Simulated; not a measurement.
# Sr3Sb3Na3, r2SCAN: a self-consistent calculation at fixed positions

Program: an electronic-structure code (development build), plane waves with its own PAW datasets. The cell is a known structure type with other elements put in, at an estimated volume. It was generated, and needn't be a real material.

## Input

Lengths are in Å, energies in eV and positions fractional. Keys for the starting density, mixing and convergence are left out.

```yaml
crystal:
  lattice:
    - [4.067593, 7.045276, 0.0]
    - [-4.067593, 7.045276, 0.0]
    - [0.0, 0.0, 4.790949]
  atoms:
    - { symbol: Sr, position: [0.58525, 0.41475, 0.5] }
    - { symbol: Sr, position: [0.41475, 0.0, 0.5] }
    - { symbol: Sr, position: [0.0, 0.58525, 0.5] }
    - { symbol: Sb, position: [0.33333, 0.33334, 0.0] }
    - { symbol: Sb, position: [0.66667, 0.66666, 0.0] }
    - { symbol: Na, position: [0.238, 0.762, 0.0] }
    - { symbol: Na, position: [0.762, 0.0, 0.0] }
    - { symbol: Na, position: [0.0, 0.238, 0.0] }
    - { symbol: Sb, position: [0.0, 0.0, 0.5] }
kpoints:
  mp_grid: { grid: [3, 3, 4], shift: [0.0, 0.0, 0.5] }
magnetization:
  spin_polarized: false
scf:
  occupations: { method: fermi_dirac }
  lower_state_search: "off"
hamiltonian:
  pseudopotentials: { kind: paw }
  xc: r2scan
basis:
  ecutwfc: 500
```

## Result

- Free energy: -34637.8227 eV per cell, -3848.6470 eV per atom (its zero depends on the PAW datasets)
- Energy extrapolated to zero smearing: -34637.8227 eV per cell
- Valence electrons: 102
- k-points at the start of the run: 6
- Spin: not polarised

Electrons near each atom are the smooth valence density's integral over a sphere (radii in Å: Sr 1.40, Sb 1.40, Na 1.40). The spheres may overlap, only waves up to 11 Å⁻¹ are summed, and the values aren't ionic charges.

| Atom | Electrons |
|---|---|
| Sr 1 | 8.00 |
| Sr 2 | 8.00 |
| Sr 3 | 8.00 |
| Sb 4 | 13.24 |
| Sb 5 | 13.24 |
| Na 6 | 8.34 |
| Na 7 | 8.34 |
| Na 8 | 8.34 |
| Sb 9 | 13.25 |

Long-wave Fourier components of the smooth valence density, as its integral over the cell times exp(-iG·r), in electrons:

| h k l | d, Å | Re | Im |
|---|---|---|---|
| 1 1 0 | 7.045 | 3.58 | 0.00 |
| 0 1 0 | 7.045 | 3.58 | 0.00 |
| 1 0 0 | 7.045 | 3.58 | 0.00 |
| 0 0 1 | 4.791 | 14.7 | 0.00 |
| 1 2 0 | 4.068 | 19.7 | 1.89 |
| 1 -1 0 | 4.068 | 19.7 | 1.89 |
| 2 1 0 | 4.068 | 19.7 | -1.89 |
| 0 1 1 | 3.962 | -9.17 | 0.00 |
| 0 1 -1 | 3.962 | -9.17 | 0.00 |
| 1 0 1 | 3.962 | -9.17 | 0.00 |
| 1 0 -1 | 3.962 | -9.17 | 0.00 |
| 1 1 1 | 3.962 | -9.17 | 0.00 |
| 1 1 -1 | 3.962 | -9.17 | 0.00 |
| 2 2 0 | 3.523 | 3.78 | 0.00 |

This state isn't known to be the ground state.
